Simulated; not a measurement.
# Ba4Fe2I5B4, PBE: a self-consistent calculation at fixed positions

Program: an electronic-structure code (development build), plane waves with its own PAW datasets. The cell is a known structure type with other elements put in, at an estimated volume. It was generated, and needn't be a real material.

## Input

Lengths are in Å, energies in eV and positions fractional. Keys for the starting density, mixing and convergence are left out.

```yaml
crystal:
  lattice:
    - [0.0, 0.0, 4.96769]
    - [6.666567, -6.666567, 2.483845]
    - [6.666567, 6.666567, -2.483845]
  atoms:
    - { symbol: Ba, position: [0.06079, 0.18722, 0.3088] }
    - { symbol: Ba, position: [0.24801, 0.6912, 0.18722] }
    - { symbol: Ba, position: [0.93921, 0.81278, 0.6912] }
    - { symbol: Ba, position: [0.75199, 0.3088, 0.81278] }
    - { symbol: Fe, position: [0.75, 0.5, 0.5], spin: 4.0 }
    - { symbol: Fe, position: [0.25, 0.5, 0.5], spin: -4.0 }
    - { symbol: I, position: [0.0, 0.0, 0.0] }
    - { symbol: I, position: [0.29706, 0.07223, 0.66635] }
    - { symbol: I, position: [0.36929, 0.33365, 0.07223] }
    - { symbol: I, position: [0.70294, 0.92777, 0.33365] }
    - { symbol: I, position: [0.63071, 0.66635, 0.92777] }
    - { symbol: B, position: [0.412, 0.6916, 0.5156] }
    - { symbol: B, position: [0.1036, 0.4844, 0.6916] }
    - { symbol: B, position: [0.588, 0.3084, 0.4844] }
    - { symbol: B, position: [0.8964, 0.5156, 0.3084] }
kpoints:
  mp_grid: { grid: [4, 2, 2], shift: [0.0, 0.0, 0.0] }
magnetization:
  spin_polarized: true
scf:
  occupations: { method: fermi_dirac }
hamiltonian:
  pseudopotentials: { kind: paw }
  xc: pbe
basis:
  ecutwfc: 420
```

## Result

- Free energy: -70951.8144 eV per cell, -4730.1210 eV per atom (its zero depends on the PAW datasets)
- Energy extrapolated to zero smearing: -70951.6479 eV per cell
- Valence electrons: 169
- k-points at the start of the run: 12
- Spin: collinear
- Total spin moment of the cell: about -3.4 μB

Electrons near each atom are the smooth valence density's integral over a sphere (radii in Å: Ba 1.40, Fe 1.40, I 1.40, B 1.15). The spheres may overlap, only waves up to 11 Å⁻¹ are summed, and the values aren't ionic charges. The spin moments are the program's own, from other spheres that don't overlap.

| Atom | Electrons | Spin moment, μB |
|---|---|---|
| Ba 1 | 7.35 | 0.01 |
| Ba 2 | 7.35 | 0.01 |
| Ba 3 | 7.35 | 0.01 |
| Ba 4 | 7.35 | 0.01 |
| Fe 5 | 15.75 | -1.84 |
| Fe 6 | 15.75 | -1.84 |
| I 7 | 15.19 | 0.00 |
| I 8 | 15.13 | 0.00 |
| I 9 | 15.13 | 0.00 |
| I 10 | 15.13 | 0.00 |
| I 11 | 15.13 | 0.00 |
| B 12 | 2.34 | 0.07 |
| B 13 | 2.34 | 0.07 |
| B 14 | 2.34 | 0.07 |
| B 15 | 2.34 | 0.07 |

Long-wave Fourier components of the smooth valence density, as its integral over the cell times exp(-iG·r), in electrons:

| h k l | d, Å | Re | Im |
|---|---|---|---|
| 0 0 1 | 9.428 | -9.16 | 0.00 |
| 0 1 0 | 9.428 | -9.16 | 0.00 |
| 0 1 -1 | 6.667 | 16.9 | 0.00 |
| 0 1 1 | 6.667 | 16.9 | 0.00 |
| 0 0 2 | 4.714 | 27.9 | 0.00 |
| 0 2 0 | 4.714 | 27.9 | 0.00 |
| 1 0 0 | 4.655 | -1.71 | 0.00 |
| 1 0 -1 | 4.655 | -1.71 | 0.00 |
| 1 1 0 | 4.655 | -1.72 | 0.00 |
| 1 1 -1 | 4.655 | -1.71 | 0.00 |
| 0 1 2 | 4.216 | -44.4 | 0.00 |
| 0 1 -2 | 4.216 | -19.0 | 0.00 |
| 0 2 1 | 4.216 | -19.0 | 0.00 |
| 0 2 -1 | 4.216 | -44.4 | 0.00 |

This state isn't known to be the ground state.
